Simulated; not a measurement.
# B2O6Li2Cd2, r2SCAN: a self-consistent calculation at fixed positions

Program: an electronic-structure code (development build), plane waves with its own PAW datasets. The cell is a known structure type with other elements put in, at an estimated volume, with no exact symmetry. It was generated, and needn't be a real material.

## Input

Lengths are in Å, energies in eV and positions fractional. Keys for the starting density, mixing and convergence are left out.

```yaml
crystal:
  lattice:
    - [1.98766871, 3.74057673, 2.64341701]
    - [6.18182595, -0.07515103, 0.06619309]
    - [-0.09182782, 0.06562752, -5.15836323]
  atoms:
    - { symbol: B, position: [0.195723, 0.746871, 0.930936] }
    - { symbol: B, position: [0.802418, 0.264866, 0.067204] }
    - { symbol: O, position: [0.376542, 0.818314, 0.86081] }
    - { symbol: O, position: [0.620949, 0.18812, 0.155613] }
    - { symbol: O, position: [0.267551, 0.712364, 0.216766] }
    - { symbol: O, position: [0.729774, 0.302987, 0.774946] }
    - { symbol: Li, position: [0.444248, 0.323485, 0.359931] }
    - { symbol: Li, position: [0.561418, 0.677032, 0.607368] }
    - { symbol: Cd, position: [0.152095, 0.254372, 0.747371] }
    - { symbol: Cd, position: [0.845919, 0.768651, 0.263023] }
    - { symbol: O, position: [0.027824, 0.324776, 0.278429] }
    - { symbol: O, position: [0.963474, 0.685871, 0.717463] }
kpoints:
  mp_grid: { grid: [5, 3, 4], shift: [0.5, 0.5, 0.5] }
magnetization:
  spin_polarized: false
scf:
  occupations: { method: fermi_dirac, width: 0.0384 }
  lower_state_search: "off"
hamiltonian:
  pseudopotentials: { kind: paw }
  xc: r2scan
basis:
  ecutwfc: 500
```

## Result

- Free energy: -20679.8476 eV per cell, -1723.3206 eV per atom (its zero depends on the PAW datasets)
- Energy extrapolated to zero smearing: -20679.8476 eV per cell
- Valence electrons: 88
- k-points at the start of the run: 30
- Spin: not polarised

Electrons near each atom are the smooth valence density's integral over a sphere (radii in Å: B 1.15, O 0.95, Li 1.40, Cd 1.40). The spheres may overlap, only waves up to 11 Å⁻¹ are summed, and the values aren't ionic charges.

| Atom | Electrons |
|---|---|
| B 1 | 6.14 |
| B 2 | 5.77 |
| O 3 | 5.97 |
| O 4 | 5.94 |
| O 5 | 6.00 |
| O 6 | 5.96 |
| Li 7 | 4.53 |
| Li 8 | 4.48 |
| Cd 9 | 18.93 |
| Cd 10 | 18.92 |
| O 11 | 6.03 |
| O 12 | 6.02 |

Long-wave Fourier components of the smooth valence density, as its integral over the cell times exp(-iG·r), in electrons:

| h k l | d, Å | Re | Im |
|---|---|---|---|
| 0 1 0 | 5.529 | -4.33 | 0.14 |
| 0 0 1 | 4.268 | 4.75 | -0.56 |
| 1 0 -1 | 4.265 | -23.6 | -2.36 |
| 1 1 0 | 4.099 | -13.7 | 1.12 |
| 1 1 -1 | 3.935 | -13.7 | 0.45 |
| 0 1 1 | 3.831 | 23.4 | -2.94 |
| 1 0 0 | 3.797 | 16.0 | 0.37 |
| 0 1 -1 | 3.057 | -14.0 | 1.22 |
| 1 -1 -1 | 3.004 | -5.05 | 0.66 |
| 1 2 0 | 2.948 | -13.9 | 2.60 |
| 0 2 0 | 2.765 | -48.1 | 5.13 |
| 1 2 -1 | 2.676 | 8.87 | -0.61 |
| 1 -1 0 | 2.630 | 4.19 | 0.74 |
| 0 2 1 | 2.610 | -1.27 | 0.64 |

This state isn't known to be the ground state.
